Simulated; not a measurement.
# Sc2Au2Si2, PBE: a self-consistent calculation at fixed positions

Program: an electronic-structure code (development build), plane waves with its own PAW datasets. The cell matches entry 1510292 of the Crystallography Open Database, at 0.982 times its volume per atom.

## Input

Lengths are in Å, energies in eV and positions fractional. Keys for the starting density, mixing and convergence are left out.

```yaml
crystal:
  lattice:
    - [4.186192, 0.0, 0.0]
    - [-2.093096, 3.625349, 0.0]
    - [0.0, 0.0, 6.761316]
  atoms:
    - { symbol: Sc, position: [0.0, 0.0, 0.5] }
    - { symbol: Au, position: [0.6667, 0.3333, 0.2158] }
    - { symbol: Au, position: [0.6666, 0.3333, 0.7842] }
    - { symbol: Sc, position: [0.0, 0.0, 0.0] }
    - { symbol: Si, position: [0.3333, 0.6667, 0.297] }
    - { symbol: Si, position: [0.3334, 0.6667, 0.703] }
kpoints:
  mp_grid: { grid: [5, 5, 3], shift: [0.0, 0.0, 0.5] }
magnetization:
  spin_polarized: false
scf:
  occupations: { method: methfessel_paxton, width: 0.228 }
  lower_state_search: "off"
hamiltonian:
  pseudopotentials: { kind: paw }
  xc: pbe
basis:
  ecutwfc: 420
```

## Result

- Free energy: -31846.3790 eV per cell, -5307.7298 eV per atom (its zero depends on the PAW datasets)
- Energy extrapolated to zero smearing: -31846.3796 eV per cell
- Valence electrons: 68
- k-points at the start of the run: 24
- Spin: not polarised

Electrons near each atom are the smooth valence density's integral over a sphere (radii in Å: Sc 1.40, Au 1.40, Si 1.40). The spheres may overlap, only waves up to 11 Å⁻¹ are summed, and the values aren't ionic charges.

| Atom | Electrons |
|---|---|
| Sc 1 | 9.66 |
| Au 2 | 18.17 |
| Au 3 | 18.17 |
| Sc 4 | 9.61 |
| Si 5 | 3.63 |
| Si 6 | 3.63 |

Long-wave Fourier components of the smooth valence density, as its integral over the cell times exp(-iG·r), in electrons:

| h k l | d, Å | Re | Im |
|---|---|---|---|
| 0 0 1 | 6.761 | 5.47 | 0.00 |
| 0 1 0 | 3.625 | -0.57 | -20.5 |
| 1 0 0 | 3.625 | -0.58 | 20.5 |
| 1 -1 0 | 3.625 | -0.58 | -20.5 |
| 0 0 2 | 3.381 | -11.8 | 0.00 |
| 0 1 1 | 3.195 | -2.26 | -5.22 |
| 0 1 -1 | 3.195 | -2.26 | -5.22 |
| 1 0 1 | 3.195 | -2.25 | 5.21 |
| 1 0 -1 | 3.195 | -2.26 | 5.23 |
| 1 -1 1 | 3.195 | -2.25 | -5.21 |
| 1 -1 -1 | 3.195 | -2.26 | -5.23 |
| 0 1 2 | 2.473 | 19.5 | 14.3 |
| 0 1 -2 | 2.473 | 19.5 | 14.3 |
| 1 0 2 | 2.473 | 19.5 | -14.3 |

This state isn't known to be the ground state.
